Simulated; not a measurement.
# CuO2Ca2Cl2, r2SCAN: a self-consistent calculation at fixed positions

Program: an electronic-structure code (development build), plane waves with its own PAW datasets. The cell is strained, with displaced atoms. It was generated, and needn't be a real material.

## Input

Lengths are in Å, energies in eV and positions fractional. Keys for the starting density, mixing and convergence are left out.

```yaml
crystal:
  lattice:
    - [-0.019177, 3.90937, -0.109483]
    - [3.821808, -0.019177, 0.041071]
    - [1.821771, 2.157138, -7.146802]
  atoms:
    - { symbol: Cu, position: [0.007799, 0.998541, 0.995935] }
    - { symbol: O, position: [0.548715, 0.945317, 0.010111] }
    - { symbol: O, position: [0.040883, 0.513465, 0.990379] }
    - { symbol: Ca, position: [0.378056, 0.436391, 0.206515] }
    - { symbol: Ca, position: [0.633816, 0.641329, 0.792728] }
    - { symbol: Cl, position: [0.185864, 0.243687, 0.638168] }
    - { symbol: Cl, position: [0.835452, 0.824843, 0.358077] }
kpoints:
  mp_grid: { grid: [5, 5, 3], shift: [0.0, 0.0, 0.0] }
magnetization:
  spin_polarized: false
scf:
  occupations: { method: fermi_dirac, width: 0.0114 }
  lower_state_search: "off"
hamiltonian:
  pseudopotentials: { kind: paw }
  xc: r2scan
basis:
  ecutwfc: 500
```

## Result

- Free energy: -13588.8917 eV per cell, -1941.2702 eV per atom (its zero depends on the PAW datasets)
- Energy extrapolated to zero smearing: -13588.8911 eV per cell
- Valence electrons: 65
- k-points at the start of the run: 38
- Spin: not polarised

Electrons near each atom are the smooth valence density's integral over a sphere (radii in Å: Cu 1.40, O 0.95, Ca 1.40, Cl 1.28). The spheres may overlap, only waves up to 11 Å⁻¹ are summed, and the values aren't ionic charges.

| Atom | Electrons |
|---|---|
| Cu 1 | 19.54 |
| O 2 | 5.82 |
| O 3 | 5.76 |
| Ca 4 | 8.62 |
| Ca 5 | 8.59 |
| Cl 6 | 6.32 |
| Cl 7 | 6.32 |

Long-wave Fourier components of the smooth valence density, as the integral over the cell of the density times exp(-iG·r), in electrons:

| h k l | d, Å | Re | Im |
|---|---|---|---|
| 0 0 1 | 7.103 | 26.2 | 0.35 |
| 1 0 1 | 3.821 | 8.01 | 0.69 |
| 1 0 0 | 3.710 | 10.8 | -0.49 |
| 0 1 0 | 3.710 | 7.44 | 4.37 |
| 0 1 1 | 3.670 | 10.6 | 3.49 |
| 0 0 2 | 3.551 | 12.8 | 0.67 |
| 1 0 2 | 3.101 | 10.4 | 1.59 |
| 0 1 -1 | 3.005 | 11.8 | 2.73 |
| 0 1 2 | 2.943 | 11.5 | 2.02 |
| 1 0 -1 | 2.931 | 13.1 | -1.11 |
| 1 -1 0 | 2.743 | 22.3 | 5.55 |
| 1 1 1 | 2.719 | 21.1 | -3.33 |
| 1 -1 1 | 2.608 | 6.03 | 2.92 |
| 1 1 2 | 2.560 | 6.57 | 1.01 |

This state isn't known to be the ground state.
